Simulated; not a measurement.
# Se4La4, a composed functional: a self-consistent calculation at fixed positions

Program: an electronic-structure code (development build), plane waves with its own PAW datasets. The cell is strained, with displaced atoms. It was generated, and needn't be a real material.

## Input

Lengths are in Å, energies in eV and positions fractional. Keys for the starting density, mixing and convergence are left out.

```yaml
crystal:
  lattice:
    - [-2.933007, 2.981606, 5.884058]
    - [2.928664, -3.070734, 5.926451]
    - [2.95746, 3.052795, -0.023368]
  atoms:
    - { symbol: Se, position: [0.254558, 0.222767, 0.984478] }
    - { symbol: Se, position: [0.252756, 0.773579, 0.497695] }
    - { symbol: Se, position: [0.741529, 0.235394, 0.499996] }
    - { symbol: Se, position: [0.735539, 0.749285, 0.998093] }
    - { symbol: La, position: [0.963657, 0.970547, 0.979528] }
    - { symbol: La, position: [0.980507, 0.522067, 0.489003] }
    - { symbol: La, position: [0.514282, 0.004476, 0.452006] }
    - { symbol: La, position: [0.464608, 0.53906, 0.027242] }
kpoints:
  mp_grid: { grid: [3, 3, 4], shift: [0.5, 0.5, 0.5] }
magnetization:
  spin_polarized: false
scf:
  occupations: { method: gaussian, width: 0.0588 }
  lower_state_search: "off"
hamiltonian:
  pseudopotentials: { kind: paw }
  xc: { exchange: r2scan, correlation: pbe }
basis:
  ecutwfc: 500
```

## Result

- Free energy: -46983.4225 eV per cell, -5872.9278 eV per atom (its zero depends on the PAW datasets)
- Energy extrapolated to zero smearing: -46983.4186 eV per cell
- Valence electrons: 108
- k-points at the start of the run: 18
- Spin: not polarised

Electrons near each atom are the smooth valence density's integral over a sphere (radii in Å: Se 1.40, La 1.40). The spheres may overlap, only waves up to 11 Å⁻¹ are summed, and the values aren't ionic charges.

| Atom | Electrons |
|---|---|
| Se 1 | 15.21 |
| Se 2 | 15.37 |
| Se 3 | 15.31 |
| Se 4 | 15.49 |
| La 5 | 8.33 |
| La 6 | 8.23 |
| La 7 | 8.36 |
| La 8 | 8.27 |

Long-wave Fourier components of the smooth valence density, as its integral over the cell times exp(-iG·r), in electrons:

| h k l | d, Å | Re | Im |
|---|---|---|---|
| 0 1 0 | 6.888 | 6.24 | 4.88 |
| 1 0 0 | 6.825 | -2.83 | 1.85 |
| 1 1 0 | 5.905 | -0.80 | 0.52 |
| 0 0 1 | 4.248 | 0.10 | -1.36 |
| 1 -1 0 | 4.210 | -0.61 | -0.80 |
| 0 1 -1 | 3.669 | -1.99 | 1.50 |
| 1 0 1 | 3.638 | -0.02 | 1.64 |
| 1 2 0 | 3.580 | 3.26 | 3.55 |
| 1 0 -1 | 3.575 | -1.41 | -3.80 |
| 0 1 1 | 3.565 | 0.63 | 2.39 |
| 2 1 0 | 3.553 | -4.69 | 0.67 |
| 1 1 -1 | 3.466 | -28.2 | -1.44 |
| 0 2 0 | 3.444 | -27.6 | -5.03 |
| 1 1 1 | 3.431 | -28.1 | -1.26 |

This state isn't known to be the ground state.
